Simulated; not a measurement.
# Ca3Li3Pb3, PBE0: a self-consistent calculation at fixed positions

Program: an electronic-structure code (development build), plane waves with its own PAW datasets. The cell is strained, with displaced atoms. It was generated, and needn't be a real material.

## Input

Lengths are in Å, energies in eV and positions fractional. Keys for the starting density, mixing and convergence are left out.

```yaml
crystal:
  lattice:
    - [2.556996, 4.441554, 0.006004]
    - [-2.557846, 4.442045, 0.005497]
    - [0.00113, 0.014794, 11.389509]
  atoms:
    - { symbol: Ca, position: [0.026559, 0.922674, 0.347821] }
    - { symbol: Ca, position: [0.992919, 0.995536, 0.650335] }
    - { symbol: Ca, position: [0.963234, 0.028916, 0.988185] }
    - { symbol: Li, position: [0.631428, 0.658084, 0.212052] }
    - { symbol: Li, position: [0.659589, 0.697543, 0.780937] }
    - { symbol: Li, position: [0.283043, 0.36135, 0.505952] }
    - { symbol: Pb, position: [0.341223, 0.313024, 0.160716] }
    - { symbol: Pb, position: [0.357601, 0.280075, 0.86334] }
    - { symbol: Pb, position: [0.660576, 0.585144, 0.538519] }
kpoints:
  mp_grid: { grid: [3, 3, 1], shift: [0, 0, 0] }
magnetization:
  spin_polarized: false
scf:
  occupations: { method: fermi_dirac }
hamiltonian:
  pseudopotentials: { kind: paw }
  xc: pbe0
basis:
  ecutwfc: 420
```

## Result

The hybrid ran on the mesh above. Its free energy and density were then corrected to a 4×4×2 mesh, by adding the change that a PBE run showed between the two meshes.

- Free energy: -41792.3904 eV per cell, -4643.5989 eV per atom (its zero depends on the PAW datasets)
- Valence electrons: 81
- k-points at the start of the run: 5
- Spin: not polarised

Electrons near each atom are the smooth valence density's integral over a sphere (radii in Å: Ca 1.40, Li 1.40, Pb 1.40). The spheres may overlap, only waves up to 11 Å⁻¹ are summed, and the values aren't ionic charges.

| Atom | Electrons |
|---|---|
| Ca 1 | 8.29 |
| Ca 2 | 8.39 |
| Ca 3 | 8.33 |
| Li 4 | 2.53 |
| Li 5 | 2.62 |
| Li 6 | 2.62 |
| Pb 7 | 12.05 |
| Pb 8 | 12.08 |
| Pb 9 | 12.19 |

Long-wave Fourier components of the smooth valence density, as its integral over the cell times exp(-iG·r), in electrons:

| h k l | d, Å | Re | Im |
|---|---|---|---|
| 0 0 1 | 11.389 | -0.33 | 2.79 |
| 0 0 2 | 5.695 | 4.30 | -3.67 |
| 1 1 0 | 4.442 | 5.66 | 6.89 |
| 0 1 0 | 4.433 | 2.39 | -9.75 |
| 1 0 0 | 4.432 | 0.52 | -5.76 |
| 1 1 1 | 4.142 | -2.92 | 15.0 |
| 1 1 -1 | 4.135 | -11.9 | 15.3 |
| 0 1 1 | 4.133 | 6.06 | -15.5 |
| 1 0 1 | 4.133 | -7.84 | -13.3 |
| 0 1 -1 | 4.130 | 4.48 | -18.1 |
| 1 0 -1 | 4.128 | 1.55 | -12.1 |
| 0 0 3 | 3.796 | -9.90 | 11.9 |
| 1 1 2 | 3.507 | -0.01 | -8.44 |
| 1 0 2 | 3.500 | 6.94 | 9.58 |

This state isn't known to be the ground state.
